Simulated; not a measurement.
# N2B2Se4, a composed functional: a self-consistent calculation at fixed positions

Program: an electronic-structure code (development build), plane waves with its own PAW datasets. The cell is a known structure type with other elements put in, then strained and with its atoms displaced. It was generated, and needn't be a real material.

## Input

Lengths are in Å, energies in eV and positions fractional. Keys for the starting density, mixing and convergence are left out.

```yaml
crystal:
  lattice:
    - [0.083496, 5.268018, 0.040352]
    - [5.044423, 0.083496, -0.063091]
    - [2.621421, 2.639006, -4.8463]
  atoms:
    - { symbol: "N", position: [0.959315, 0.983422, 0.015807] }
    - { symbol: "N", position: [0.754153, 0.218063, 0.522197] }
    - { symbol: B, position: [0.486499, 0.460288, 0.024006] }
    - { symbol: B, position: [0.192468, 0.776994, 0.473771] }
    - { symbol: Se, position: [0.350604, 0.361964, 0.803589] }
    - { symbol: Se, position: [0.628806, 0.101133, 0.258787] }
    - { symbol: Se, position: [0.886845, 0.858482, 0.764792] }
    - { symbol: Se, position: [0.020966, 0.640814, 0.296763] }
kpoints:
  mp_grid: { grid: [4, 4, 4], shift: [0.5, 0.0, 0.0] }
magnetization:
  spin_polarized: false
scf:
  occupations: { method: fermi_dirac }
  lower_state_search: "off"
hamiltonian:
  pseudopotentials: { kind: paw }
  xc: { exchange: r2scan, correlation: pbe }
basis:
  ecutwfc: 500
```

## Result

- Free energy: -22981.1278 eV per cell, -2872.6410 eV per atom (its zero depends on the PAW datasets)
- Energy extrapolated to zero smearing: -22981.0549 eV per cell
- Valence electrons: 80
- k-points at the start of the run: 32
- Spin: not polarised

Electrons near each atom are the smooth valence density's integral over a sphere (radii in Å: N 1.02, B 1.15, Se 1.40). The spheres may overlap, only waves up to 11 Å⁻¹ are summed, and the values aren't ionic charges.

| Atom | Electrons |
|---|---|
| N 1 | 4.78 |
| N 2 | 4.59 |
| B 3 | 2.58 |
| B 4 | 2.69 |
| Se 5 | 15.02 |
| Se 6 | 15.12 |
| Se 7 | 15.21 |
| Se 8 | 15.30 |

Long-wave Fourier components of the smooth valence density, as its integral over the cell times exp(-iG·r), in electrons:

| h k l | d, Å | Re | Im |
|---|---|---|---|
| 0 0 1 | 4.833 | 1.07 | -0.65 |
| 1 0 0 | 4.655 | 8.92 | 8.84 |
| 1 0 1 | 4.593 | 4.75 | -5.27 |
| 0 1 1 | 4.516 | 2.89 | -5.39 |
| 0 1 0 | 4.425 | 5.24 | 0.30 |
| 1 1 1 | 3.702 | -0.48 | 6.52 |
| 1 -1 0 | 3.583 | 3.44 | -7.02 |
| 1 1 2 | 2.949 | 2.46 | -40.7 |
| 1 1 0 | 2.929 | -1.10 | 42.9 |
| 1 -1 -1 | 2.918 | 19.9 | -35.2 |
| 1 -1 1 | 2.840 | 11.5 | 39.0 |
| 1 0 -1 | 2.768 | -9.08 | -2.70 |
| 0 1 2 | 2.746 | -2.58 | -9.92 |
| 1 0 2 | 2.729 | 3.16 | -1.23 |

This state isn't known to be the ground state.
